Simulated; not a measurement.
# Ti2O6YEu, a composed functional: a self-consistent calculation at fixed positions

Program: an electronic-structure code (development build), plane waves with its own PAW datasets. The cell is a crystal's, with a point defect. It was generated, and needn't be a real material.

## Input

Lengths are in Å, energies in eV and positions fractional. Keys for the starting density, mixing and convergence are left out.

```yaml
crystal:
  lattice:
    - [3.950266, 0.082814, -4.029113]
    - [-0.063435, 4.058445, -0.146249]
    - [3.767095, -0.209684, 3.845942]
  atoms:
    - { symbol: Ti, position: [0.973661, 0.510885, 0.502944] }
    - { symbol: Ti, position: [0.491519, 0.490103, 0.001523] }
    - { symbol: O, position: [0.255838, 0.582879, 0.26504] }
    - { symbol: O, position: [0.727384, 0.483789, 0.803178] }
    - { symbol: O, position: [0.269858, 0.42196, 0.743456] }
    - { symbol: O, position: [0.761635, 0.522897, 0.238441] }
    - { symbol: O, position: [0.991689, 0.036298, 0.506375] }
    - { symbol: O, position: [0.471058, 0.992044, 0.976138] }
    - { symbol: "Y", position: [0.002205, 0.024774, 0.990797] }
    - { symbol: Eu, position: [0.484397, 0.974001, 0.47618] }
kpoints:
  mp_grid: { grid: [3, 5, 4], shift: [0.5, 0.0, 0.0] }
magnetization:
  spin_polarized: false
scf:
  occupations: { method: fermi_dirac }
  lower_state_search: "off"
hamiltonian:
  pseudopotentials: { kind: paw }
  xc: { exchange: { b88: 0.32, pbe: 0.68 }, correlation: pbe }
basis:
  ecutwfc: 420
```

## Result

- Free energy: -21045.4972 eV per cell, -2104.5497 eV per atom (its zero depends on the PAW datasets)
- Energy extrapolated to zero smearing: -21045.0812 eV per cell
- Valence electrons: 88
- k-points at the start of the run: 31
- Spin: not polarised

Electrons near each atom are the smooth valence density's integral over a sphere (radii in Å: Ti 1.40, O 0.95, Y 1.40, Eu 1.40). The spheres may overlap, only waves up to 11 Å⁻¹ are summed, and the values aren't ionic charges.

| Atom | Electrons |
|---|---|
| Ti 1 | 11.72 |
| Ti 2 | 12.61 |
| O 3 | 5.72 |
| O 4 | 5.78 |
| O 5 | 5.73 |
| O 6 | 5.76 |
| O 7 | 5.68 |
| O 8 | 5.69 |
| Y 9 | 8.62 |
| Eu 10 | 14.76 |

Long-wave Fourier components of the smooth valence density, as its integral over the cell times exp(-iG·r), in electrons:

| h k l | d, Å | Re | Im |
|---|---|---|---|
| 1 0 0 | 5.640 | -6.85 | -1.17 |
| 0 0 1 | 5.371 | -4.00 | -0.69 |
| 0 1 0 | 4.048 | -8.02 | 0.39 |
| 1 0 -1 | 3.926 | -9.41 | 0.37 |
| 1 0 1 | 3.854 | -8.98 | 0.99 |
| 0 1 -1 | 3.356 | -12.0 | -2.32 |
| 1 1 0 | 3.333 | -3.54 | -6.31 |
| 1 -1 0 | 3.246 | -3.65 | -1.03 |
| 0 1 1 | 3.122 | 0.26 | -2.61 |
| 1 1 -1 | 2.929 | 20.5 | 1.54 |
| 1 -1 1 | 2.841 | 19.5 | 3.02 |
| 2 0 0 | 2.820 | 18.6 | 7.46 |
| 1 1 1 | 2.744 | 17.6 | -0.44 |
| 1 -1 -1 | 2.719 | 18.2 | -7.59 |

This state isn't known to be the ground state.
